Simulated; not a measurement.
# SnBr2, revPBE: a self-consistent calculation at fixed positions

Program: an electronic-structure code (development build), plane waves with its own PAW datasets. The cell is a known structure type with other elements put in, then strained and with its atoms displaced. It was generated, and needn't be a real material.

## Input

Lengths are in Å, energies in eV and positions fractional. Keys for the starting density, mixing and convergence are left out.

```yaml
crystal:
  lattice:
    - [1.970311, 3.423984, -0.005987]
    - [-1.934977, 3.403584, 0.014914]
    - [-0.030563, 0.007537, 5.650811]
  atoms:
    - { symbol: Sn, position: [0.015095, 0.977316, 0.982022] }
    - { symbol: Br, position: [0.696125, 0.645726, 0.287048] }
    - { symbol: Br, position: [0.318567, 0.356209, 0.701039] }
kpoints:
  mp_grid: { grid: [5, 5, 3], shift: [0.0, 0.5, 0.5] }
magnetization:
  spin_polarized: false
scf:
  occupations: { method: fermi_dirac }
  lower_state_search: "off"
hamiltonian:
  pseudopotentials: { kind: paw }
  xc: revpbe
basis:
  ecutwfc: 420
```

## Result

- Free energy: -11606.5872 eV per cell, -3868.8624 eV per atom (its zero depends on the PAW datasets)
- Energy extrapolated to zero smearing: -11606.5872 eV per cell
- Valence electrons: 28
- k-points at the start of the run: 38
- Spin: not polarised

Electrons near each atom are the smooth valence density's integral over a sphere (radii in Å: Sn 1.40, Br 1.40). The spheres may overlap, only waves up to 11 Å⁻¹ are summed, and the values aren't ionic charges.

| Atom | Electrons |
|---|---|
| Sn 1 | 12.19 |
| Br 2 | 6.15 |
| Br 3 | 6.19 |

Long-wave Fourier components of the smooth valence density, as its integral over the cell times exp(-iG·r), in electrons:

| h k l | d, Å | Re | Im |
|---|---|---|---|
| 0 0 1 | 5.651 | 8.59 | 1.16 |
| 1 1 0 | 3.414 | 5.42 | 0.59 |
| 1 0 0 | 3.405 | 6.27 | -0.71 |
| 0 1 0 | 3.375 | 4.54 | 1.27 |
| 1 0 -1 | 2.927 | 3.44 | -1.28 |
| 1 1 1 | 2.925 | 3.99 | 1.33 |
| 1 1 -1 | 2.918 | 13.2 | -1.01 |
| 0 1 1 | 2.911 | 12.7 | 2.12 |
| 1 0 1 | 2.906 | 13.3 | 0.10 |
| 0 1 -1 | 2.884 | 4.65 | 0.36 |
| 0 0 2 | 2.825 | 3.13 | 1.41 |
| 1 0 -2 | 2.183 | 7.40 | -2.06 |
| 1 1 2 | 2.179 | 7.66 | 1.62 |
| 0 1 2 | 2.178 | 5.88 | 2.16 |

This state isn't known to be the ground state.
